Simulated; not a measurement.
# Yb2In4As4, PBE +U: a self-consistent calculation at fixed positions

Program: an electronic-structure code (development build), plane waves with its own PAW datasets. The cell is a known structure type with other elements put in, at an estimated volume. It was generated, and needn't be a real material.

## Input

Lengths are in Å, energies in eV and positions fractional. Keys for the starting density, mixing and convergence are left out.

```yaml
crystal:
  lattice:
    - [4.0775445, 0.0, 0.0]
    - [-2.03877175, 3.53125841, 0.0]
    - [0.0, 0.0, 17.33986309]
  atoms:
    - { symbol: Yb, position: [0.0, 0.0, 0.5] }
    - { symbol: Yb, position: [0.0, 0.0, 0.0] }
    - { symbol: In, position: [0.6667, 0.3333, 0.32729] }
    - { symbol: In, position: [0.3334, 0.6667, 0.82729] }
    - { symbol: In, position: [0.6667, 0.3333, 0.17271] }
    - { symbol: In, position: [0.3333, 0.6666, 0.67271] }
    - { symbol: As, position: [0.3333, 0.6667, 0.39253] }
    - { symbol: As, position: [0.6666, 0.3333, 0.89253] }
    - { symbol: As, position: [0.3333, 0.6667, 0.10747] }
    - { symbol: As, position: [0.6667, 0.3334, 0.60747] }
kpoints:
  mp_grid: { grid: [5, 5, 1], shift: [0.0, 0.0, 0.5] }
magnetization:
  spin_polarized: true
scf:
  occupations: { method: fermi_dirac }
hamiltonian:
  pseudopotentials: { kind: paw }
  xc: pbe
  hubbard:
    projectors: all-electron-ortho-atomic
    sites: [{ species: Yb, l: f, u_eff: 7.33 }]
basis:
  ecutwfc: 420
```

## Result

- Free energy: -69410.2913 eV per cell, -6941.0291 eV per atom (its zero depends on the PAW datasets)
- Energy extrapolated to zero smearing: -69410.2906 eV per cell
- Valence electrons: 160
- k-points at the start of the run: 9
- Spin: collinear, with every site's spin moment under 0.01 μB

Electrons near each atom are the smooth valence density's integral over a sphere (radii in Å: Yb 1.40, In 1.40, As 1.40). The spheres may overlap, only waves up to 11 Å⁻¹ are summed, and the values aren't ionic charges.

| Atom | Electrons |
|---|---|
| Yb 1 | 22.13 |
| Yb 2 | 22.13 |
| In 3 | 11.60 |
| In 4 | 11.60 |
| In 5 | 11.60 |
| In 6 | 11.60 |
| As 7 | 14.28 |
| As 8 | 14.28 |
| As 9 | 14.28 |
| As 10 | 14.28 |

Long-wave Fourier components of the smooth valence density, as its integral over the cell times exp(-iG·r), in electrons:

| h k l | d, Å | Re | Im |
|---|---|---|---|
| 0 0 2 | 8.670 | 30.6 | 0.00 |
| 0 0 4 | 4.335 | -19.0 | 0.00 |
| 0 1 0 | 3.531 | -3.62 | 0.00 |
| 1 0 0 | 3.531 | -3.62 | 0.00 |
| 1 -1 0 | 3.531 | -3.63 | 0.00 |
| 0 1 1 | 3.460 | -2.02 | -0.01 |
| 0 1 -1 | 3.460 | 2.03 | 0.01 |
| 1 0 1 | 3.460 | 2.02 | -0.01 |
| 1 0 -1 | 3.460 | -2.03 | 0.01 |
| 1 -1 1 | 3.460 | -2.03 | 0.02 |
| 1 -1 -1 | 3.460 | 2.03 | -0.02 |
| 1 0 2 | 3.270 | 39.2 | -0.01 |
| 1 0 -2 | 3.270 | 39.2 | 0.01 |
| 0 1 2 | 3.270 | 39.2 | 0.01 |

This state isn't known to be the ground state.
